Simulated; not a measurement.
# BaTiO3, PBE +U: a self-consistent calculation at fixed positions

Program: an electronic-structure code (development build), plane waves with its own PAW datasets. The cell is a slab in vacuum. It was generated, and needn't be a real material.

## Input

Lengths are in Å, energies in eV and positions fractional. Keys for the starting density, mixing and convergence are left out.

```yaml
crystal:
  lattice:
    - [3.994484, 0.0, 0.0]
    - [0.149154, 4.072328, 0.0]
    - [0.0, 0.0, 18.96423187]
  atoms:
    - { symbol: Ba, position: [0.998914, 0.976607, 0.45256485] }
    - { symbol: Ti, position: [0.507125, 0.478398, 0.54657953] }
    - { symbol: O, position: [0.980365, 0.484013, 0.5487362] }
    - { symbol: O, position: [0.518566, 0.484482, 0.4482122] }
    - { symbol: O, position: [0.508422, 0.985703, 0.55178781] }
kpoints:
  mp_grid: { grid: [5, 5, 1], shift: [0.0, 0.5, 0.0] }
magnetization:
  spin_polarized: false
scf:
  occupations: { method: cold, width: 0.0234 }
hamiltonian:
  pseudopotentials: { kind: paw }
  xc: pbe
  hubbard:
    projectors: all-electron-ortho-atomic
    sites: [{ species: Ti, l: d, u_eff: 3.37 }]
efield:
  axis: 3
  dipole_correction: true
basis:
  ecutwfc: 420
```

## Result

- Free energy: -10154.9831 eV per cell, -2030.9966 eV per atom (its zero depends on the PAW datasets)
- Energy extrapolated to zero smearing: -10154.9831 eV per cell
- Valence electrons: 40
- k-points at the start of the run: 13
- Spin: not polarised

Electrons near each atom are the smooth valence density's integral over a sphere (radii in Å: Ba 1.40, Ti 1.40, O 0.95). The spheres may overlap, only waves up to 11 Å⁻¹ are summed, and the values aren't ionic charges.

| Atom | Electrons |
|---|---|
| Ba 1 | 7.41 |
| Ti 2 | 11.54 |
| O 3 | 5.69 |
| O 4 | 5.65 |
| O 5 | 5.66 |

Eigenvalues of the Hubbard occupation matrices (for one spin):

- Ti 2 3d: 0.18 0.18 0.19 0.27 0.29

Long-wave Fourier components of the smooth valence density, as its integral over the cell times exp(-iG·r), in electrons:

| h k l | d, Å | Re | Im |
|---|---|---|---|
| 0 0 1 | 18.964 | -37.6 | 2.42 |
| 0 0 2 | 9.482 | 30.9 | -4.66 |
| 0 0 3 | 6.321 | -21.4 | 6.53 |
| 0 0 4 | 4.741 | 10.8 | -7.83 |
| 0 1 0 | 4.072 | -8.42 | -0.95 |
| 1 0 0 | 3.992 | -8.47 | 1.98 |
| 0 1 1 | 3.982 | 8.44 | -1.11 |
| 0 1 -1 | 3.982 | 7.67 | 2.94 |
| 1 0 1 | 3.906 | 7.84 | -4.10 |
| 1 0 -1 | 3.906 | 8.22 | 0.37 |
| 0 0 5 | 3.793 | -0.89 | 8.39 |
| 0 1 2 | 3.742 | -7.68 | 2.93 |
| 0 1 -2 | 3.742 | -6.27 | -4.53 |
| 1 0 2 | 3.679 | -6.41 | 5.62 |

This state isn't known to be the ground state.
